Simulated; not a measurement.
# Mg3Sb2, r2SCAN: a self-consistent calculation at fixed positions

Program: an electronic-structure code (development build), plane waves with its own PAW datasets. The cell is strained, with displaced atoms. It was generated, and needn't be a real material.

## Input

Lengths are in Å, energies in eV and positions fractional. Keys for the starting density, mixing and convergence are left out.

```yaml
crystal:
  lattice:
    - [2.396208, 3.972305, -0.026014]
    - [-2.408268, 3.979268, -0.033732]
    - [0.012201, -0.054529, 7.400366]
  atoms:
    - { symbol: Mg, position: [0.991463, 0.988405, 0.999055] }
    - { symbol: Sb, position: [0.327812, 0.318264, 0.232734] }
    - { symbol: Sb, position: [0.682697, 0.66496, 0.767446] }
    - { symbol: Mg, position: [0.371123, 0.321481, 0.63807] }
    - { symbol: Mg, position: [0.653427, 0.694873, 0.378454] }
kpoints:
  mp_grid: { grid: [5, 5, 3], shift: [0.5, 0.0, 0.5] }
magnetization:
  spin_polarized: false
scf:
  occupations: { method: fermi_dirac }
  lower_state_search: "off"
hamiltonian:
  pseudopotentials: { kind: paw }
  xc: r2scan
basis:
  ecutwfc: 500
```

## Result

- Free energy: -18779.7507 eV per cell, -3755.9501 eV per atom (its zero depends on the PAW datasets)
- Energy extrapolated to zero smearing: -18779.7503 eV per cell
- Valence electrons: 60
- k-points at the start of the run: 38
- Spin: not polarised

Electrons near each atom are the smooth valence density's integral over a sphere (radii in Å: Mg 1.40, Sb 1.40). The spheres may overlap, only waves up to 11 Å⁻¹ are summed, and the values aren't ionic charges.

| Atom | Electrons |
|---|---|
| Mg 1 | 8.59 |
| Sb 2 | 13.22 |
| Sb 3 | 13.26 |
| Mg 4 | 8.84 |
| Mg 5 | 8.83 |

Long-wave Fourier components of the smooth valence density, as its integral over the cell times exp(-iG·r), in electrons:

| h k l | d, Å | Re | Im |
|---|---|---|---|
| 0 0 1 | 7.400 | -0.47 | 0.68 |
| 0 1 0 | 4.117 | -8.60 | 0.34 |
| 1 0 0 | 4.107 | -12.0 | 1.53 |
| 1 1 0 | 3.975 | -12.5 | 1.67 |
| 0 0 2 | 3.700 | -13.7 | 0.20 |
| 0 1 -1 | 3.614 | 18.5 | 1.43 |
| 1 0 -1 | 3.598 | 22.9 | -0.14 |
| 1 0 1 | 3.583 | 3.23 | -0.84 |
| 0 1 1 | 3.582 | 2.52 | -1.87 |
| 1 1 -1 | 3.524 | 4.40 | -0.55 |
| 1 1 1 | 3.481 | 17.4 | 2.14 |
| 0 1 -2 | 2.766 | 30.1 | 1.63 |
| 1 0 -2 | 2.756 | 27.9 | 0.24 |
| 1 0 2 | 2.742 | 0.78 | 2.11 |

This state isn't known to be the ground state.
